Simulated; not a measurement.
# Nd2Mo4, r2SCAN: a self-consistent calculation at fixed positions

Program: an electronic-structure code (development build), plane waves with its own PAW datasets. The cell is a known structure type with other elements put in, at an estimated volume. It was generated, and needn't be a real material.

## Input

Lengths are in Å, energies in eV and positions fractional. Keys for the starting density, mixing and convergence are left out.

```yaml
crystal:
  lattice:
    - [0.0, 4.056119, 4.056119]
    - [4.056119, 0.0, 4.056119]
    - [4.056119, 4.056119, 0.0]
  atoms:
    - { symbol: Nd, position: [0.0, 0.0, 0.0] }
    - { symbol: Nd, position: [0.25, 0.25, 0.25] }
    - { symbol: Mo, position: [0.625, 0.625, 0.625] }
    - { symbol: Mo, position: [0.125, 0.625, 0.625] }
    - { symbol: Mo, position: [0.625, 0.625, 0.125] }
    - { symbol: Mo, position: [0.625, 0.125, 0.625] }
kpoints:
  mp_grid: { grid: [4, 4, 4], shift: [0.0, 0.0, 0.0] }
magnetization:
  spin_polarized: false
scf:
  occupations: { method: gaussian, width: 0.0752 }
  lower_state_search: standard
hamiltonian:
  pseudopotentials: { kind: paw }
  xc: r2scan
basis:
  ecutwfc: 500
```

## Result

- Free energy: -34552.6337 eV per cell, -5758.7723 eV per atom (its zero depends on the PAW datasets)
- Energy extrapolated to zero smearing: -34552.5859 eV per cell
- Valence electrons: 84
- k-points at the start of the run: 36 (the crystal's symmetry wasn't imposed)
- Spin: not polarised

Electrons near each atom are the smooth valence density's integral over a sphere (radii in Å: Nd 1.40, Mo 1.40). The spheres may overlap, only waves up to 11 Å⁻¹ are summed, and the values aren't ionic charges.

| Atom | Electrons |
|---|---|
| Nd 1 | 11.54 |
| Nd 2 | 11.54 |
| Mo 3 | 12.52 |
| Mo 4 | 12.52 |
| Mo 5 | 12.52 |
| Mo 6 | 12.52 |

Long-wave Fourier components of the smooth valence density, as its integral over the cell times exp(-iG·r), in electrons:

| h k l | d, Å | Re | Im |
|---|---|---|---|
| 0 0 1 | 4.684 | -5.37 | 5.37 |
| 0 1 0 | 4.684 | -5.37 | 5.37 |
| 1 0 0 | 4.684 | -5.37 | 5.37 |
| 1 1 1 | 4.684 | -5.37 | -5.37 |
| 0 1 -1 | 2.868 | 12.2 | 0.00 |
| 1 0 -1 | 2.868 | 12.2 | 0.00 |
| 1 1 2 | 2.868 | 12.2 | 0.00 |
| 1 2 1 | 2.868 | 12.2 | 0.00 |
| 1 -1 0 | 2.868 | 12.2 | 0.00 |
| 2 1 1 | 2.868 | 12.2 | 0.00 |
| 0 1 2 | 2.446 | 13.2 | 13.2 |
| 0 2 1 | 2.446 | 13.2 | 13.2 |
| 1 0 2 | 2.446 | 13.2 | 13.2 |
| 1 1 -1 | 2.446 | 13.2 | -13.2 |

This state isn't known to be the ground state.
